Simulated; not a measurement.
# Na4Ag2Sb2, PBE: a self-consistent calculation at fixed positions

Program: an electronic-structure code (development build), plane waves with its own PAW datasets. The cell is disordered. It was generated, and needn't be a real material.

## Input

Lengths are in Å, energies in eV and positions fractional. Keys for the starting density, mixing and convergence are left out.

```yaml
crystal:
  lattice:
    - [6.110574, -0.552254, 0.57008]
    - [0.188464, 5.539349, -0.199337]
    - [0.573493, -0.02376, 6.388895]
  atoms:
    - { symbol: Na, position: [0.163091, 0.371502, 0.371556] }
    - { symbol: Na, position: [0.080285, 0.75739, 0.046526] }
    - { symbol: Na, position: [0.603911, 0.956461, 0.187755] }
    - { symbol: Na, position: [0.893725, 0.279559, 0.833885] }
    - { symbol: Ag, position: [0.872141, 0.765208, 0.631344] }
    - { symbol: Ag, position: [0.401403, 0.813103, 0.632911] }
    - { symbol: Sb, position: [0.598622, 0.35737, 0.519185] }
    - { symbol: Sb, position: [0.351113, 0.225537, 0.921259] }
kpoints:
  mp_grid: { grid: [3, 3, 3], shift: [0.5, 0.5, 0.0] }
magnetization:
  spin_polarized: false
scf:
  occupations: { method: fermi_dirac, width: 0.0122 }
  lower_state_search: "off"
hamiltonian:
  pseudopotentials: { kind: paw }
  xc: pbe
basis:
  ecutwfc: 420
```

## Result

- Free energy: -34096.0050 eV per cell, -4262.0006 eV per atom (its zero depends on the PAW datasets)
- Energy extrapolated to zero smearing: -34096.0039 eV per cell
- Valence electrons: 104
- k-points at the start of the run: 14
- Spin: not polarised

Electrons near each atom are the smooth valence density's integral over a sphere (radii in Å: Na 1.40, Ag 1.40, Sb 1.40). The spheres may overlap, only waves up to 11 Å⁻¹ are summed, and the values aren't ionic charges.

| Atom | Electrons |
|---|---|
| Na 1 | 8.29 |
| Na 2 | 8.29 |
| Na 3 | 8.30 |
| Na 4 | 8.34 |
| Ag 5 | 17.96 |
| Ag 6 | 17.97 |
| Sb 7 | 13.11 |
| Sb 8 | 13.15 |

Long-wave Fourier components of the smooth valence density, as the integral over the cell of the density times exp(-iG·r), in electrons:

| h k l | d, Å | Re | Im |
|---|---|---|---|
| 0 0 1 | 6.306 | -15.3 | 24.5 |
| 1 0 0 | 6.051 | -9.06 | -1.50 |
| 0 1 0 | 5.535 | 3.18 | 6.23 |
| 1 0 1 | 4.820 | 5.45 | -11.6 |
| 0 1 -1 | 4.215 | 18.4 | -14.2 |
| 1 -1 0 | 4.197 | -3.98 | -9.25 |
| 0 1 1 | 4.107 | 0.47 | -11.6 |
| 1 0 -1 | 4.021 | 11.8 | -11.1 |
| 1 1 0 | 3.979 | -12.3 | 8.85 |
| 1 -1 1 | 3.753 | 7.95 | 0.03 |
| 1 1 1 | 3.527 | 4.54 | 11.2 |
| 1 -1 -1 | 3.282 | -11.8 | -3.16 |
| 1 1 -1 | 3.224 | -15.5 | 0.23 |
| 0 0 2 | 3.153 | 9.08 | -16.2 |

This state isn't known to be the ground state.
